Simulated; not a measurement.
# S8Pd2P2Na2, PBE: a self-consistent calculation at fixed positions

Program: an electronic-structure code (development build), plane waves with its own PAW datasets. The cell is a slab in vacuum. It was generated, and needn't be a real material.

## Input

Lengths are in Å, energies in eV and positions fractional. Keys for the starting density, mixing and convergence are left out.

```yaml
crystal:
  lattice:
    - [7.290724, 0.0, 0.0]
    - [3.718762, -7.165863, 0.0]
    - [0.0, 0.0, 23.74567649]
  atoms:
    - { symbol: S, position: [0.288291, 0.147044, 0.39902112] }
    - { symbol: S, position: [0.382541, 0.408911, 0.53035031] }
    - { symbol: S, position: [0.918592, 0.308473, 0.4739842] }
    - { symbol: S, position: [0.591875, 0.591721, 0.60366192] }
    - { symbol: S, position: [0.147009, 0.849722, 0.44703894] }
    - { symbol: S, position: [0.840054, 0.108706, 0.58960929] }
    - { symbol: S, position: [0.401575, 0.990064, 0.52884245] }
    - { symbol: S, position: [0.650182, 0.763008, 0.39643541] }
    - { symbol: Pd, position: [0.962848, 0.457864, 0.39633808] }
    - { symbol: Pd, position: [0.371134, 0.73222, 0.53362213] }
    - { symbol: P, position: [0.176837, 0.075831, 0.4579131] }
    - { symbol: P, position: [0.576056, 0.342267, 0.60117036] }
    - { symbol: Na, position: [0.092599, 0.339637, 0.58902689] }
    - { symbol: Na, position: [0.685118, 0.070912, 0.46608029] }
kpoints:
  mp_grid: { grid: [3, 3, 1], shift: [0.0, 0.0, 0.0] }
magnetization:
  spin_polarized: false
scf:
  occupations: { method: fermi_dirac }
hamiltonian:
  pseudopotentials: { kind: paw }
  xc: pbe
basis:
  ecutwfc: 420
```

## Result

- Free energy: -25648.6776 eV per cell, -1832.0484 eV per atom (its zero depends on the PAW datasets)
- Energy extrapolated to zero smearing: -25648.5102 eV per cell
- Valence electrons: 112
- k-points at the start of the run: 5
- Spin: not polarised

Electrons near each atom are the smooth valence density's integral over a sphere (radii in Å: S 1.32, Pd 1.40, P 1.39, Na 1.40). The spheres may overlap, only waves up to 11 Å⁻¹ are summed, and the values aren't ionic charges.

| Atom | Electrons |
|---|---|
| S 1 | 5.66 |
| S 2 | 5.36 |
| S 3 | 5.54 |
| S 4 | 5.50 |
| S 5 | 5.50 |
| S 6 | 5.37 |
| S 7 | 5.46 |
| S 8 | 5.01 |
| Pd 9 | 17.12 |
| Pd 10 | 17.46 |
| P 11 | 6.07 |
| P 12 | 5.16 |
| Na 13 | 8.16 |
| Na 14 | 8.18 |

Long-wave Fourier components of the smooth valence density, as the integral over the cell of the density times exp(-iG·r), in electrons:

| h k l | d, Å | Re | Im |
|---|---|---|---|
| 0 0 1 | 23.746 | -98.9 | -3.73 |
| 0 0 2 | 11.873 | 65.3 | 4.89 |
| 0 0 3 | 7.915 | -25.0 | -2.38 |
| 0 1 0 | 7.166 | -7.95 | -6.06 |
| 0 1 1 | 6.860 | 4.74 | 4.11 |
| 0 1 -1 | 6.860 | 4.23 | 4.15 |
| 1 1 0 | 6.525 | -3.90 | -25.7 |
| 1 0 0 | 6.471 | 0.13 | -8.15 |
| 1 1 1 | 6.292 | -2.74 | 38.1 |
| 1 1 -1 | 6.292 | 3.86 | 5.57 |
| 1 0 1 | 6.244 | 4.47 | -2.62 |
| 1 0 -1 | 6.244 | -0.76 | 20.9 |
| 0 1 2 | 6.135 | 4.66 | 1.92 |
| 0 1 -2 | 6.135 | 3.64 | -0.25 |

This state isn't known to be the ground state.
